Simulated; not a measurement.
# CmO, r2SCAN +U with spin-orbit coupling: a self-consistent calculation at fixed positions

Program: an electronic-structure code (development build), plane waves with its own PAW datasets. The cell matches entry 1528054 of the Crystallography Open Database, at 1.043 times its volume per atom.

## Input

Lengths are in Å, energies in eV and positions fractional. Keys for the starting density, mixing and convergence are left out.

```yaml
crystal:
  lattice:
    - [0.0, 2.581659, 2.581659]
    - [2.581659, 0.0, 2.581659]
    - [2.581659, 2.581659, 0.0]
  atoms:
    - { symbol: Cm, position: [0.0, 0.0, 0.0], spin: 7, spin_axis: [0.0, 0.70711, 0.70711] }
    - { symbol: O, position: [0.5, 0.5, 0.5] }
kpoints:
  mp_grid: { grid: [6, 6, 6], shift: [0.0, 0.0, 0.0] }
magnetization:
  noncollinear: true
  spin_orbit: true
scf:
  occupations: { method: fermi_dirac }
hamiltonian:
  pseudopotentials: { kind: paw_fr }
  xc: r2scan
  hubbard:
    projectors: all-electron-ortho-atomic
    sites: [{ species: Cm, l: f, u_eff: 6.02 }]
basis:
  ecutwfc: 500
```

## Result

- Free energy: -16745.2382 eV per cell, -8372.6191 eV per atom (its zero depends on the PAW datasets)
- Energy extrapolated to zero smearing: -16745.2198 eV per cell
- Valence electrons: 24
- k-points at the start of the run: 46
- Spin: spinor wavefunctions
- Total spin moment of the cell: about (0.0, 5.0, 5.0) μB

Electrons near each atom are the smooth valence density's integral over a sphere (radii in Å: Cm 1.40, O 0.95). The spheres may overlap, only waves up to 11 Å⁻¹ are summed, and the values aren't ionic charges. The spin moments are the program's own, under a smooth weight round each atom that overlaps its neighbours', so an atom can show some of a neighbour's spin and they needn't add up to the total.

| Atom | Electrons | Spin moment (x, y, z), μB |
|---|---|---|
| Cm 1 | 15.32 | 0.00, 4.39, 4.39 |
| O 2 | 5.64 | 0.00, 0.08, 0.08 |

Eigenvalues of the Hubbard occupation matrices (spin and orbital together):

- Cm 1 5f: 0.01 0.01 0.01 0.01 0.01 0.01 0.01 1.00 1.00 1.00 1.00 1.00 1.00 1.00

Long-wave Fourier components of the smooth valence density, as its integral over the cell times exp(-iG·r), in electrons:

| h k l | d, Å | Re | Im |
|---|---|---|---|
| 0 0 1 | 2.981 | 5.01 | 0.00 |
| 0 1 0 | 2.981 | 5.01 | 0.00 |
| 1 0 0 | 2.981 | 5.01 | 0.00 |
| 1 1 1 | 2.981 | 5.01 | 0.00 |
| 0 1 1 | 2.582 | 12.1 | 0.00 |
| 1 0 1 | 2.582 | 12.1 | 0.00 |
| 1 1 0 | 2.582 | 12.1 | 0.00 |
| 0 1 -1 | 1.825 | 7.16 | 0.00 |
| 1 0 -1 | 1.825 | 7.17 | 0.00 |
| 1 1 2 | 1.825 | 7.17 | 0.00 |
| 1 2 1 | 1.825 | 7.17 | 0.00 |
| 1 -1 0 | 1.825 | 7.17 | 0.00 |
| 2 1 1 | 1.825 | 7.17 | 0.00 |
| 0 1 2 | 1.557 | 1.18 | 0.00 |

This state isn't known to be the ground state. An open f shell has many self-consistent states, and a run often ends in a higher one.
